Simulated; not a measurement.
# Ag2Hg4Ti, r2SCAN: a self-consistent calculation at fixed positions

Program: an electronic-structure code (development build), plane waves with its own PAW datasets. The cell is a crystal's, with a point defect. It was generated, and needn't be a real material.

## Input

Lengths are in Å, energies in eV and positions fractional. Keys for the starting density, mixing and convergence are left out.

```yaml
crystal:
  lattice:
    - [4.042983, 0.03017, -0.025987]
    - [0.004746, 4.16716, 4.085965]
    - [-0.055593, -4.108165, 4.025663]
  atoms:
    - { symbol: Ag, position: [0.014339, 0.989314, 0.012318] }
    - { symbol: Ag, position: [0.000476, 0.491503, 0.492085] }
    - { symbol: Hg, position: [0.005092, 0.505182, 0.991444] }
    - { symbol: Hg, position: [0.023377, 0.008387, 0.470446] }
    - { symbol: Hg, position: [0.469656, 0.239629, 0.224495] }
    - { symbol: Hg, position: [0.51107, 0.770914, 0.729498] }
    - { symbol: Ti, position: [0.513255, 0.758708, 0.245458] }
kpoints:
  mp_grid: { grid: [5, 3, 3], shift: [0.0, 0.0, 0.5] }
magnetization:
  spin_polarized: false
scf:
  occupations: { method: fermi_dirac }
  lower_state_search: "off"
hamiltonian:
  pseudopotentials: { kind: paw }
  xc: r2scan
basis:
  ecutwfc: 500
```

## Result

- Free energy: -73021.6607 eV per cell, -10431.6658 eV per atom (its zero depends on the PAW datasets)
- Energy extrapolated to zero smearing: -73021.5823 eV per cell
- Valence electrons: 130
- k-points at the start of the run: 23
- Spin: not polarised

Electrons near each atom are the smooth valence density's integral over a sphere (radii in Å: Ag 1.40, Hg 1.40, Ti 1.40). The spheres may overlap, only waves up to 11 Å⁻¹ are summed, and the values aren't ionic charges.

| Atom | Electrons |
|---|---|
| Ag 1 | 18.30 |
| Ag 2 | 18.15 |
| Hg 3 | 18.75 |
| Hg 4 | 18.84 |
| Hg 5 | 18.83 |
| Hg 6 | 18.77 |
| Ti 7 | 10.84 |

Long-wave Fourier components of the smooth valence density, as its integral over the cell times exp(-iG·r), in electrons:

| h k l | d, Å | Re | Im |
|---|---|---|---|
| 0 1 0 | 5.835 | 3.94 | 10.0 |
| 0 0 1 | 5.750 | 1.07 | -14.5 |
| 0 1 -1 | 4.137 | 21.1 | 2.53 |
| 0 1 1 | 4.055 | -21.6 | -4.57 |
| 1 0 0 | 4.042 | 21.1 | -5.19 |
| 1 0 -1 | 3.338 | 2.93 | -4.19 |
| 1 1 0 | 3.325 | -7.46 | -10.7 |
| 1 -1 0 | 3.321 | 0.83 | 5.20 |
| 1 0 1 | 3.277 | -3.56 | 3.76 |
| 0 2 0 | 2.917 | 18.0 | 3.30 |
| 1 1 -1 | 2.913 | -15.4 | 8.30 |
| 1 -1 -1 | 2.881 | 17.9 | 0.85 |
| 0 0 2 | 2.875 | 17.4 | -2.30 |
| 1 -1 1 | 2.870 | -16.2 | -10.4 |

This state isn't known to be the ground state.
